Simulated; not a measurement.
# Ba4Au4, a composed functional: a self-consistent calculation at fixed positions

Program: an electronic-structure code (development build), plane waves with its own PAW datasets. The cell is strained, with displaced atoms. It was generated, and needn't be a real material.

## Input

Lengths are in Å, energies in eV and positions fractional. Keys for the starting density, mixing and convergence are left out.

```yaml
crystal:
  lattice:
    - [8.331524, 0.076417, 0.037681]
    - [0.045229, 4.793061, 0.040433]
    - [0.028914, 0.05242, 6.310534]
  atoms:
    - { symbol: Ba, position: [0.187564, 0.213955, 0.63186] }
    - { symbol: Ba, position: [0.299879, 0.734674, 0.143557] }
    - { symbol: Ba, position: [0.677187, 0.268702, 0.87844] }
    - { symbol: Ba, position: [0.805067, 0.748185, 0.353269] }
    - { symbol: Au, position: [0.049168, 0.234385, 0.156359] }
    - { symbol: Au, position: [0.447974, 0.731246, 0.655104] }
    - { symbol: Au, position: [0.536919, 0.258938, 0.365696] }
    - { symbol: Au, position: [0.97745, 0.741642, 0.888078] }
kpoints:
  mp_grid: { grid: [2, 4, 3], shift: [0.5, 0.0, 0.0] }
magnetization:
  spin_polarized: false
scf:
  occupations: { method: methfessel_paxton, width: 0.1434 }
  lower_state_search: "off"
hamiltonian:
  pseudopotentials: { kind: paw }
  xc: { exchange: { rpbe: 0.18, rpw86: 0.82 }, correlation: vwn5 }
basis:
  ecutwfc: 420
```

## Result

- Free energy: -77498.5895 eV per cell, -9687.3237 eV per atom (its zero depends on the PAW datasets)
- Energy extrapolated to zero smearing: -77498.5927 eV per cell
- Valence electrons: 116
- k-points at the start of the run: 12
- Spin: not polarised

Electrons near each atom are the smooth valence density's integral over a sphere (radii in Å: Ba 1.40, Au 1.40). The spheres may overlap, only waves up to 11 Å⁻¹ are summed, and the values aren't ionic charges.

| Atom | Electrons |
|---|---|
| Ba 1 | 7.42 |
| Ba 2 | 7.44 |
| Ba 3 | 7.40 |
| Ba 4 | 7.41 |
| Au 5 | 17.93 |
| Au 6 | 17.90 |
| Au 7 | 17.91 |
| Au 8 | 17.90 |

Long-wave Fourier components of the smooth valence density, as its integral over the cell times exp(-iG·r), in electrons:

| h k l | d, Å | Re | Im |
|---|---|---|---|
| 1 0 0 | 8.330 | 0.15 | -4.87 |
| 0 0 1 | 6.310 | 2.03 | -2.94 |
| 1 0 1 | 5.051 | 34.8 | -3.46 |
| 1 0 -1 | 5.008 | 31.0 | 3.84 |
| 0 1 0 | 4.792 | -1.99 | 0.16 |
| 1 1 0 | 4.187 | 5.47 | 0.14 |
| 2 0 0 | 4.165 | 35.2 | -3.55 |
| 1 -1 0 | 4.121 | 2.39 | -2.96 |
| 0 1 1 | 3.847 | -28.0 | 2.70 |
| 0 1 -1 | 3.786 | 28.4 | 5.81 |
| 1 1 1 | 3.520 | 2.88 | 5.07 |
| 2 0 1 | 3.490 | -9.07 | -2.06 |
| 1 -1 -1 | 3.466 | -2.99 | 1.49 |
| 2 0 -1 | 3.462 | 12.9 | -2.90 |

This state isn't known to be the ground state.
